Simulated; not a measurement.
# Br6SbNa2, a composed functional: a self-consistent calculation at fixed positions

Program: an electronic-structure code (development build), plane waves with its own PAW datasets. The cell is a known structure type with other elements put in, at an estimated volume. It was generated, and needn't be a real material.

## Input

Lengths are in Å, energies in eV and positions fractional. Keys for the starting density, mixing and convergence are left out.

```yaml
crystal:
  lattice:
    - [0.0, 5.13918, 5.13918]
    - [5.13918, 0.0, 5.13918]
    - [5.13918, 5.13918, 0.0]
  atoms:
    - { symbol: Br, position: [0.7514, 0.2486, 0.2486] }
    - { symbol: Br, position: [0.2486, 0.7514, 0.2486] }
    - { symbol: Br, position: [0.2486, 0.7514, 0.7514] }
    - { symbol: Br, position: [0.7514, 0.2486, 0.7514] }
    - { symbol: Br, position: [0.2486, 0.2486, 0.7514] }
    - { symbol: Br, position: [0.7514, 0.7514, 0.2486] }
    - { symbol: Sb, position: [0.0, 0.0, 0.0] }
    - { symbol: Na, position: [0.25, 0.25, 0.25] }
    - { symbol: Na, position: [0.75, 0.75, 0.75] }
kpoints:
  mp_grid: { grid: [2, 2, 2], shift: [0, 0, 0] }
magnetization:
  spin_polarized: false
scf:
  occupations: { method: fermi_dirac }
hamiltonian:
  pseudopotentials: { kind: paw }
  xc: { exchange: pbe, correlation: pbe, exx: { coeff: 0.092 } }
basis:
  ecutwfc: 420
```

## Result

The hybrid ran on the mesh above. Its free energy and density were then corrected to a 3×3×3 mesh, by adding the change that a PBE run showed between the two meshes.

- Free energy: -26169.0811 eV per cell, -2907.6757 eV per atom (its zero depends on the PAW datasets)
- Valence electrons: 75
- k-points at the start of the run: 3
- Spin: not polarised

Electrons near each atom are the smooth valence density's integral over a sphere (radii in Å: Br 1.40, Sb 1.40, Na 1.40). The spheres may overlap, only waves up to 11 Å⁻¹ are summed, and the values aren't ionic charges.

| Atom | Electrons |
|---|---|
| Br 1 | 6.12 |
| Br 2 | 6.12 |
| Br 3 | 6.12 |
| Br 4 | 6.12 |
| Br 5 | 6.12 |
| Br 6 | 6.12 |
| Sb 7 | 13.19 |
| Na 8 | 8.04 |
| Na 9 | 8.04 |

Long-wave Fourier components of the smooth valence density, as its integral over the cell times exp(-iG·r), in electrons:

| h k l | d, Å | Re | Im |
|---|---|---|---|
| 0 0 1 | 5.934 | 12.9 | 0.00 |
| 0 1 0 | 5.934 | 12.9 | 0.00 |
| 1 0 0 | 5.934 | 12.9 | 0.00 |
| 1 1 1 | 5.934 | 12.9 | 0.00 |
| 0 1 1 | 5.139 | 6.98 | 0.00 |
| 1 0 1 | 5.139 | 6.98 | 0.00 |
| 1 1 0 | 5.139 | 6.98 | 0.00 |
| 0 1 -1 | 3.634 | 16.3 | 0.00 |
| 1 0 -1 | 3.634 | 16.3 | 0.00 |
| 1 1 2 | 3.634 | 16.3 | 0.00 |
| 1 2 1 | 3.634 | 16.3 | 0.00 |
| 1 -1 0 | 3.634 | 16.3 | 0.00 |
| 2 1 1 | 3.634 | 16.3 | 0.00 |
| 0 1 2 | 3.099 | 8.94 | 0.00 |

This state isn't known to be the ground state.
